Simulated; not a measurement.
# Ba4Ge2Ga2Li2, PBE: a self-consistent calculation at fixed positions

Program: an electronic-structure code (development build), plane waves with its own PAW datasets. The cell is a known structure type with other elements put in, at an estimated volume. It was generated, and needn't be a real material.

## Input

Lengths are in Å, energies in eV and positions fractional. Keys for the starting density, mixing and convergence are left out.

```yaml
crystal:
  lattice:
    - [7.406043, 0.0, 0.0]
    - [0.0, 4.301206, 0.0]
    - [-3.07761, 0.0, 9.004355]
  atoms:
    - { symbol: Ba, position: [0.7962, 0.25, 0.0384] }
    - { symbol: Ba, position: [0.2038, 0.75, 0.9616] }
    - { symbol: Ba, position: [0.8108, 0.25, 0.6173] }
    - { symbol: Ba, position: [0.1892, 0.75, 0.3827] }
    - { symbol: Ge, position: [0.3403, 0.25, 0.7034] }
    - { symbol: Ge, position: [0.6597, 0.75, 0.2966] }
    - { symbol: Ga, position: [0.4609, 0.25, 0.2464] }
    - { symbol: Ga, position: [0.5391, 0.75, 0.7536] }
    - { symbol: Li, position: [0.185, 0.25, 0.174] }
    - { symbol: Li, position: [0.815, 0.75, 0.826] }
kpoints:
  mp_grid: { grid: [3, 4, 2], shift: [0.0, 0.0, 0.5] }
magnetization:
  spin_polarized: false
scf:
  occupations: { method: fermi_dirac }
  lower_state_search: "off"
hamiltonian:
  pseudopotentials: { kind: paw }
  xc: pbe
basis:
  ecutwfc: 420
```

## Result

- Free energy: -40361.0670 eV per cell, -4036.1067 eV per atom (its zero depends on the PAW datasets)
- Energy extrapolated to zero smearing: -40360.9247 eV per cell
- Valence electrons: 100
- k-points at the start of the run: 9
- Spin: not polarised

Electrons near each atom are the smooth valence density's integral over a sphere (radii in Å: Ba 1.40, Ge 1.40, Ga 1.40, Li 1.40). The spheres may overlap, only waves up to 11 Å⁻¹ are summed, and the values aren't ionic charges.

| Atom | Electrons |
|---|---|
| Ba 1 | 7.45 |
| Ba 2 | 7.45 |
| Ba 3 | 7.41 |
| Ba 4 | 7.41 |
| Ge 5 | 12.82 |
| Ge 6 | 12.82 |
| Ga 7 | 12.19 |
| Ga 8 | 12.19 |
| Li 9 | 3.47 |
| Li 10 | 3.47 |

Long-wave Fourier components of the smooth valence density, as its integral over the cell times exp(-iG·r), in electrons:

| h k l | d, Å | Re | Im |
|---|---|---|---|
| 0 0 1 | 9.004 | -0.56 | 0.00 |
| 1 0 0 | 7.008 | -24.9 | 0.00 |
| 1 0 -1 | 6.675 | -0.08 | 0.00 |
| 1 0 1 | 4.825 | 9.20 | 0.00 |
| 1 0 -2 | 4.509 | 32.4 | 0.00 |
| 0 0 2 | 4.502 | -32.2 | 0.00 |
| 0 1 1 | 3.881 | 1.10 | 0.00 |
| 0 1 -1 | 3.881 | -1.10 | 0.00 |
| 2 0 -1 | 3.694 | 14.0 | 0.00 |
| 1 1 0 | 3.666 | -9.56 | 0.00 |
| 1 -1 0 | 3.666 | 9.56 | 0.00 |
| 1 1 -1 | 3.616 | -3.18 | 0.00 |
| 1 -1 -1 | 3.616 | 3.18 | 0.00 |
| 2 0 0 | 3.504 | -8.32 | 0.00 |

This state isn't known to be the ground state.
